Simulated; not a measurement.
# Cu4SnLi, PBE: a self-consistent calculation at fixed positions

Program: an electronic-structure code (development build), plane waves with its own PAW datasets. The cell is a known structure type with other elements put in, then strained and with its atoms displaced. It was generated, and needn't be a real material.

## Input

Lengths are in Å, energies in eV and positions fractional. Keys for the starting density, mixing and convergence are left out.

```yaml
crystal:
  lattice:
    - [-0.069993, 3.553246, 3.420997]
    - [3.392303, -0.005142, 3.356146]
    - [3.372875, 3.468967, 0.014286]
  atoms:
    - { symbol: Cu, position: [0.593519, 0.641414, 0.607743] }
    - { symbol: Cu, position: [0.1159, 0.607501, 0.681354] }
    - { symbol: Cu, position: [0.667764, 0.660417, 0.078232] }
    - { symbol: Cu, position: [0.646958, 0.101925, 0.588006] }
    - { symbol: Sn, position: [0.975442, 0.021789, 0.011108] }
    - { symbol: Li, position: [0.269683, 0.242838, 0.275662] }
kpoints:
  mp_grid: { grid: [5, 5, 5], shift: [0.5, 0.0, 0.5] }
magnetization:
  spin_polarized: false
scf:
  occupations: { method: fermi_dirac }
  lower_state_search: "off"
hamiltonian:
  pseudopotentials: { kind: paw }
  xc: pbe
basis:
  ecutwfc: 420
```

## Result

- Free energy: -32729.0615 eV per cell, -5454.8436 eV per atom (its zero depends on the PAW datasets)
- Energy extrapolated to zero smearing: -32729.0181 eV per cell
- Valence electrons: 93
- k-points at the start of the run: 63
- Spin: not polarised

Electrons near each atom are the smooth valence density's integral over a sphere (radii in Å: Cu 1.40, Sn 1.40, Li 1.40). The spheres may overlap, only waves up to 11 Å⁻¹ are summed, and the values aren't ionic charges.

| Atom | Electrons |
|---|---|
| Cu 1 | 18.88 |
| Cu 2 | 19.06 |
| Cu 3 | 19.13 |
| Cu 4 | 18.95 |
| Sn 5 | 12.38 |
| Li 6 | 2.80 |

Long-wave Fourier components of the smooth valence density, as its integral over the cell times exp(-iG·r), in electrons:

| h k l | d, Å | Re | Im |
|---|---|---|---|
| 1 0 0 | 4.052 | -9.56 | 24.7 |
| 0 1 0 | 3.950 | -8.51 | 23.1 |
| 1 1 1 | 3.944 | -15.9 | -16.8 |
| 0 0 1 | 3.924 | -9.29 | 22.8 |
| 1 0 1 | 3.512 | 17.6 | 1.47 |
| 0 1 1 | 3.417 | -3.58 | -2.31 |
| 1 1 0 | 3.381 | -1.48 | 1.99 |
| 1 -1 0 | 2.481 | 8.09 | 9.34 |
| 2 1 1 | 2.464 | 7.93 | -7.93 |
| 1 0 -1 | 2.421 | 10.2 | -0.29 |
| 1 1 2 | 2.418 | 5.45 | -7.46 |
| 0 1 -1 | 2.408 | 8.24 | 10.5 |
| 1 2 1 | 2.386 | 7.81 | -13.9 |
| 2 0 1 | 2.137 | 18.2 | 22.3 |

This state isn't known to be the ground state.
